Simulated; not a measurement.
# Na2N2O6, PBE: a self-consistent calculation at fixed positions

Program: an electronic-structure code (development build), plane waves with its own PAW datasets. The cell is strained, with displaced atoms. It was generated, and needn't be a real material.

## Input

Lengths are in Å, energies in eV and positions fractional. Keys for the starting density, mixing and convergence are left out.

```yaml
crystal:
  lattice:
    - [2.418965, 4.288645, -0.004379]
    - [-2.478202, 4.322845, -0.009401]
    - [0.025424, -2.879494, 5.573927]
  atoms:
    - { symbol: Na, position: [0.002557, 0.998283, 0.996482] }
    - { symbol: Na, position: [0.502213, 0.500437, 0.498635] }
    - { symbol: "N", position: [0.251405, 0.251008, 0.752775] }
    - { symbol: "N", position: [0.749182, 0.747605, 0.251055] }
    - { symbol: O, position: [0.492662, 0.008184, 0.747564] }
    - { symbol: O, position: [0.249764, 0.486512, 0.752675] }
    - { symbol: O, position: [0.007448, 0.252736, 0.746095] }
    - { symbol: O, position: [0.506713, 0.990418, 0.243156] }
    - { symbol: O, position: [0.749002, 0.505636, 0.246259] }
    - { symbol: O, position: [0.99687, 0.745599, 0.249776] }
kpoints:
  mp_grid: { grid: [5, 4, 3], shift: [0.5, 0.0, 0.5] }
magnetization:
  spin_polarized: false
scf:
  occupations: { method: fermi_dirac }
  lower_state_search: "off"
hamiltonian:
  pseudopotentials: { kind: paw }
  xc: pbe
basis:
  ecutwfc: 420
```

## Result

- Free energy: -7138.7642 eV per cell, -713.8764 eV per atom (its zero depends on the PAW datasets)
- Energy extrapolated to zero smearing: -7138.7642 eV per cell
- Valence electrons: 64
- k-points at the start of the run: 31
- Spin: not polarised

Electrons near each atom are the smooth valence density's integral over a sphere (radii in Å: Na 1.40, N 1.02, O 0.95). The spheres may overlap, only waves up to 11 Å⁻¹ are summed, and the values aren't ionic charges.

| Atom | Electrons |
|---|---|
| Na 1 | 8.40 |
| Na 2 | 8.39 |
| N 3 | 7.66 |
| N 4 | 7.37 |
| O 5 | 6.19 |
| O 6 | 6.23 |
| O 7 | 6.20 |
| O 8 | 6.17 |
| O 9 | 6.16 |
| O 10 | 6.10 |

Long-wave Fourier components of the smooth valence density, as its integral over the cell times exp(-iG·r), in electrons:

| h k l | d, Å | Re | Im |
|---|---|---|---|
| 0 0 1 | 5.569 | 0.29 | 0.12 |
| 1 1 -1 | 4.172 | 0.04 | 0.47 |
| 0 1 0 | 4.145 | -0.30 | -0.10 |
| 1 0 0 | 4.102 | -0.06 | -0.18 |
| 1 1 0 | 3.822 | -3.42 | -0.24 |
| 0 1 -1 | 3.816 | -3.51 | -0.21 |
| 1 0 -1 | 3.775 | -3.26 | -0.47 |
| 1 1 -2 | 3.003 | 29.5 | -0.87 |
| 0 1 1 | 2.985 | 28.8 | 0.41 |
| 1 0 1 | 2.973 | 28.3 | 0.00 |
| 0 0 2 | 2.785 | -18.1 | -0.23 |
| 0 1 -2 | 2.639 | 0.34 | 0.52 |
| 1 1 1 | 2.636 | -0.33 | -0.07 |
| 1 0 -2 | 2.622 | -0.34 | -0.31 |

This state isn't known to be the ground state.
